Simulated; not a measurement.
# Si4Ru2La2, r2SCAN: a self-consistent calculation at fixed positions

Program: an electronic-structure code (development build), plane waves with its own PAW datasets. The cell is a known structure type with other elements put in, then strained and with its atoms displaced. It was generated, and needn't be a real material.

## Input

Lengths are in Å, energies in eV and positions fractional. Keys for the starting density, mixing and convergence are left out.

```yaml
crystal:
  lattice:
    - [4.455, -0.067451, 0.00738]
    - [-0.06119, 3.993298, 0.018896]
    - [-1.739733, 0.064198, 8.148016]
  atoms:
    - { symbol: Si, position: [0.96031, 0.268611, 0.094303] }
    - { symbol: Si, position: [0.974982, 0.714135, 0.905177] }
    - { symbol: Ru, position: [0.122794, 0.218381, 0.396111] }
    - { symbol: Ru, position: [0.830617, 0.791315, 0.606467] }
    - { symbol: La, position: [0.42566, 0.235089, 0.809528] }
    - { symbol: La, position: [0.579271, 0.79644, 0.187618] }
    - { symbol: Si, position: [0.690411, 0.31719, 0.50226] }
    - { symbol: Si, position: [0.319125, 0.754363, 0.511633] }
kpoints:
  mp_grid: { grid: [4, 5, 3], shift: [0.5, 0.0, 0.5] }
magnetization:
  spin_polarized: false
scf:
  occupations: { method: fermi_dirac }
  lower_state_search: "off"
hamiltonian:
  pseudopotentials: { kind: paw }
  xc: r2scan
basis:
  ecutwfc: 500
```

## Result

- Free energy: -26872.1339 eV per cell, -3359.0167 eV per atom (its zero depends on the PAW datasets)
- Energy extrapolated to zero smearing: -26872.0759 eV per cell
- Valence electrons: 70
- k-points at the start of the run: 30
- Spin: not polarised

Electrons near each atom are the smooth valence density's integral over a sphere (radii in Å: Si 1.40, Ru 1.40, La 1.40). The spheres may overlap, only waves up to 11 Å⁻¹ are summed, and the values aren't ionic charges.

| Atom | Electrons |
|---|---|
| Si 1 | 3.60 |
| Si 2 | 3.54 |
| Ru 3 | 15.63 |
| Ru 4 | 15.83 |
| La 5 | 8.32 |
| La 6 | 8.33 |
| Si 7 | 4.37 |
| Si 8 | 4.25 |

Long-wave Fourier components of the smooth valence density, as its integral over the cell times exp(-iG·r), in electrons:

| h k l | d, Å | Re | Im |
|---|---|---|---|
| 0 0 1 | 8.151 | -17.6 | 0.56 |
| 1 0 0 | 4.357 | 6.06 | 3.41 |
| 1 0 -1 | 4.223 | -4.49 | 1.03 |
| 0 0 2 | 4.075 | 2.72 | -0.60 |
| 0 1 0 | 3.992 | 6.29 | -0.24 |
| 0 1 1 | 3.598 | -9.02 | -0.58 |
| 0 1 -1 | 3.572 | 2.77 | 0.69 |
| 1 0 1 | 3.549 | -16.2 | -2.52 |
| 1 0 -2 | 3.341 | -10.2 | -2.10 |
| 1 -1 0 | 2.985 | 17.3 | 2.87 |
| 1 -1 -1 | 2.948 | -24.2 | -3.67 |
| 1 1 0 | 2.903 | -14.9 | -1.46 |
| 0 1 2 | 2.865 | 20.4 | -1.19 |
| 1 1 -1 | 2.856 | 20.6 | 2.56 |

This state isn't known to be the ground state.
